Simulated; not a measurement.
# CY3Bi, a composed functional: a self-consistent calculation at fixed positions

Program: an electronic-structure code (development build), plane waves with its own PAW datasets. The cell is a known structure type with other elements put in, then strained and with its atoms displaced. It was generated, and needn't be a real material.

## Input

Lengths are in Å, energies in eV and positions fractional. Keys for the starting density, mixing and convergence are left out.

```yaml
crystal:
  lattice:
    - [5.117028, -0.091253, -0.092971]
    - [-0.091253, 5.011739, -0.035843]
    - [-0.092971, -0.035843, 5.138869]
  atoms:
    - { symbol: C, position: [0.51255, 0.491931, 0.503964] }
    - { symbol: "Y", position: [0.50879, 0.498144, 0.00409] }
    - { symbol: "Y", position: [0.011458, 0.479794, 0.493597] }
    - { symbol: "Y", position: [0.499037, 0.993207, 0.495313] }
    - { symbol: Bi, position: [0.01241, 0.983856, 0.007882] }
kpoints:
  mp_grid: { grid: [4, 4, 4], shift: [0.0, 0.0, 0.5] }
magnetization:
  spin_polarized: false
scf:
  occupations: { method: fermi_dirac }
  lower_state_search: "off"
hamiltonian:
  pseudopotentials: { kind: paw }
  xc:
    exchange: { pbe: { weight: 1.0, kappa: 0.517, mu: 0.1115 } }
    correlation: pbe
basis:
  ecutwfc: 420
```

## Result

- Free energy: -23779.5388 eV per cell, -4755.9078 eV per atom (its zero depends on the PAW datasets)
- Energy extrapolated to zero smearing: -23779.4833 eV per cell
- Valence electrons: 52
- k-points at the start of the run: 32
- Spin: not polarised

Electrons near each atom are the smooth valence density's integral over a sphere (radii in Å: C 1.06, Y 1.40, Bi 1.40). The spheres may overlap, only waves up to 11 Å⁻¹ are summed, and the values aren't ionic charges.

| Atom | Electrons |
|---|---|
| C 1 | 3.55 |
| Y 2 | 8.85 |
| Y 3 | 8.85 |
| Y 4 | 8.88 |
| Bi 5 | 12.84 |

Long-wave Fourier components of the smooth valence density, as its integral over the cell times exp(-iG·r), in electrons:

| h k l | d, Å | Re | Im |
|---|---|---|---|
| 0 0 1 | 5.136 | 0.10 | -1.29 |
| 1 0 0 | 5.112 | 0.08 | -0.83 |
| 0 1 0 | 5.009 | 0.13 | 0.24 |
| 1 0 -1 | 3.691 | 6.20 | 0.33 |
| 1 -1 0 | 3.645 | 6.07 | -1.02 |
| 0 1 -1 | 3.613 | 5.94 | 1.87 |
| 0 1 1 | 3.559 | 5.92 | 1.24 |
| 1 0 1 | 3.558 | 5.94 | -0.56 |
| 1 1 0 | 3.514 | 5.96 | -0.77 |
| 1 -1 -1 | 2.994 | 20.8 | -2.55 |
| 1 -1 1 | 2.951 | 20.4 | -2.69 |
| 1 1 -1 | 2.950 | 20.7 | 0.65 |
| 1 1 1 | 2.853 | 19.8 | 0.44 |
| 0 0 2 | 2.568 | 21.3 | -0.35 |

This state isn't known to be the ground state.
